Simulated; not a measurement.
# Ir7RhSr4, PBE: a self-consistent calculation at fixed positions

Program: an electronic-structure code (development build), plane waves with its own PAW datasets. The cell is a crystal's, with a point defect. It was generated, and needn't be a real material.

## Input

Lengths are in Å, energies in eV and positions fractional. Keys for the starting density, mixing and convergence are left out.

```yaml
crystal:
  lattice:
    - [-3.855317, 0.001074, 3.831833]
    - [3.858558, -0.002059, 3.835075]
    - [-0.003133, 7.68231, -0.000985]
  atoms:
    - { symbol: Ir, position: [0.010277, 0.231412, 0.641422] }
    - { symbol: Ir, position: [0.508495, 0.707639, 0.148049] }
    - { symbol: Rh, position: [0.284204, 0.473897, 0.875048] }
    - { symbol: Ir, position: [0.742807, 0.988393, 0.384807] }
    - { symbol: Ir, position: [0.259615, 0.05538, 0.37606] }
    - { symbol: Ir, position: [0.769785, 0.493126, 0.882771] }
    - { symbol: Ir, position: [0.034239, 0.753278, 0.638516] }
    - { symbol: Ir, position: [0.545011, 0.224311, 0.135789] }
    - { symbol: Sr, position: [0.975541, 0.00693, 0.97118] }
    - { symbol: Sr, position: [0.513819, 0.488683, 0.52519] }
    - { symbol: Sr, position: [0.998582, 0.486516, 0.263673] }
    - { symbol: Sr, position: [0.484851, 0.993718, 0.76882] }
kpoints:
  mp_grid: { grid: [4, 4, 3], shift: [0.0, 0.5, 0.5] }
magnetization:
  spin_polarized: false
scf:
  occupations: { method: fermi_dirac }
  lower_state_search: "off"
hamiltonian:
  pseudopotentials: { kind: paw }
  xc: pbe
basis:
  ecutwfc: 420
```

## Result

- Free energy: -104128.5442 eV per cell, -8677.3787 eV per atom (its zero depends on the PAW datasets)
- Energy extrapolated to zero smearing: -104128.3578 eV per cell
- Valence electrons: 176
- k-points at the start of the run: 24
- Spin: not polarised

Electrons near each atom are the smooth valence density's integral over a sphere (radii in Å: Ir 1.40, Rh 1.40, Sr 1.40). The spheres may overlap, only waves up to 11 Å⁻¹ are summed, and the values aren't ionic charges.

| Atom | Electrons |
|---|---|
| Ir 1 | 16.10 |
| Ir 2 | 15.95 |
| Rh 3 | 16.36 |
| Ir 4 | 16.01 |
| Ir 5 | 16.01 |
| Ir 6 | 16.03 |
| Ir 7 | 16.00 |
| Ir 8 | 16.11 |
| Sr 9 | 8.34 |
| Sr 10 | 8.28 |
| Sr 11 | 8.26 |
| Sr 12 | 8.30 |

Long-wave Fourier components of the smooth valence density, as its integral over the cell times exp(-iG·r), in electrons:

| h k l | d, Å | Re | Im |
|---|---|---|---|
| 0 0 1 | 7.682 | -0.14 | 3.02 |
| 0 1 0 | 5.440 | -0.50 | -8.28 |
| 1 0 0 | 5.436 | -2.65 | 1.86 |
| 0 1 -1 | 4.441 | -24.3 | 19.2 |
| 0 1 1 | 4.438 | -25.9 | -20.1 |
| 1 0 1 | 4.438 | -14.1 | 32.2 |
| 1 0 -1 | 4.436 | -27.4 | -21.5 |
| 1 -1 0 | 3.857 | 4.77 | 1.25 |
| 0 0 2 | 3.841 | -7.26 | 4.14 |
| 1 1 0 | 3.833 | 0.98 | 0.57 |
| 1 -1 1 | 3.448 | -1.00 | 2.50 |
| 1 -1 -1 | 3.446 | -2.91 | -1.38 |
| 1 1 -1 | 3.430 | 4.63 | -4.75 |
| 1 1 1 | 3.430 | 3.29 | 5.75 |

This state isn't known to be the ground state.
